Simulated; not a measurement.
# S2In4, a composed functional: a self-consistent calculation at fixed positions

Program: an electronic-structure code (development build), plane waves with its own PAW datasets. The cell is a known structure type with other elements put in, then strained and with its atoms displaced. It was generated, and needn't be a real material.

## Input

Lengths are in Å, energies in eV and positions fractional. Keys for the starting density, mixing and convergence are left out.

```yaml
crystal:
  lattice:
    - [6.215491, -0.044833, 0.028866]
    - [-3.146572, 5.143025, -0.046618]
    - [0.037708, -0.048549, 8.036926]
  atoms:
    - { symbol: S, position: [0.324749, 0.68593, 0.234303] }
    - { symbol: S, position: [0.624798, 0.274068, 0.787524] }
    - { symbol: In, position: [0.043008, 0.003743, 0.948803] }
    - { symbol: In, position: [0.007383, 0.98841, 0.445033] }
    - { symbol: In, position: [0.657219, 0.355808, 0.318198] }
    - { symbol: In, position: [0.393536, 0.708428, 0.769043] }
kpoints:
  mp_grid: { grid: [2, 2, 2], shift: [0, 0, 0] }
magnetization:
  spin_polarized: false
scf:
  occupations: { method: fermi_dirac }
hamiltonian:
  pseudopotentials: { kind: paw }
  xc: { preset: r2scan0, exx: 0.362 }
basis:
  ecutwfc: 500
```

## Result

The hybrid ran on the mesh above. Its free energy and density were then corrected to a 4×4×3 mesh, by adding the change that an r2SCAN run showed between the two meshes.

- Free energy: -24254.2701 eV per cell, -4042.3784 eV per atom (its zero depends on the PAW datasets)
- Valence electrons: 64
- k-points at the start of the run: 8
- Spin: not polarised

Electrons near each atom are the smooth valence density's integral over a sphere (radii in Å: S 1.32, In 1.40). The spheres may overlap, only waves up to 11 Å⁻¹ are summed, and the values aren't ionic charges.

| Atom | Electrons |
|---|---|
| S 1 | 5.00 |
| S 2 | 5.05 |
| In 3 | 11.14 |
| In 4 | 11.14 |
| In 5 | 11.14 |
| In 6 | 11.18 |

Long-wave Fourier components of the smooth valence density, as its integral over the cell times exp(-iG·r), in electrons:

| h k l | d, Å | Re | Im |
|---|---|---|---|
| 0 0 1 | 8.036 | -1.49 | 0.63 |
| 1 -1 0 | 5.348 | 6.94 | -4.24 |
| 1 0 0 | 5.279 | 0.79 | -1.96 |
| 0 1 0 | 5.120 | 8.81 | 2.04 |
| 1 -1 1 | 4.482 | -10.4 | 2.24 |
| 1 -1 -1 | 4.423 | 10.0 | 4.25 |
| 1 0 1 | 4.415 | 7.43 | -9.78 |
| 1 0 -1 | 4.409 | -7.01 | -1.64 |
| 0 1 -1 | 4.342 | 9.69 | -0.94 |
| 0 1 1 | 4.294 | -5.67 | 6.44 |
| 0 0 2 | 4.018 | -7.86 | 21.5 |
| 1 -1 2 | 3.235 | 27.8 | 2.07 |
| 1 0 2 | 3.200 | 20.5 | 3.45 |
| 1 0 -2 | 3.195 | 28.0 | -4.89 |

This state isn't known to be the ground state.
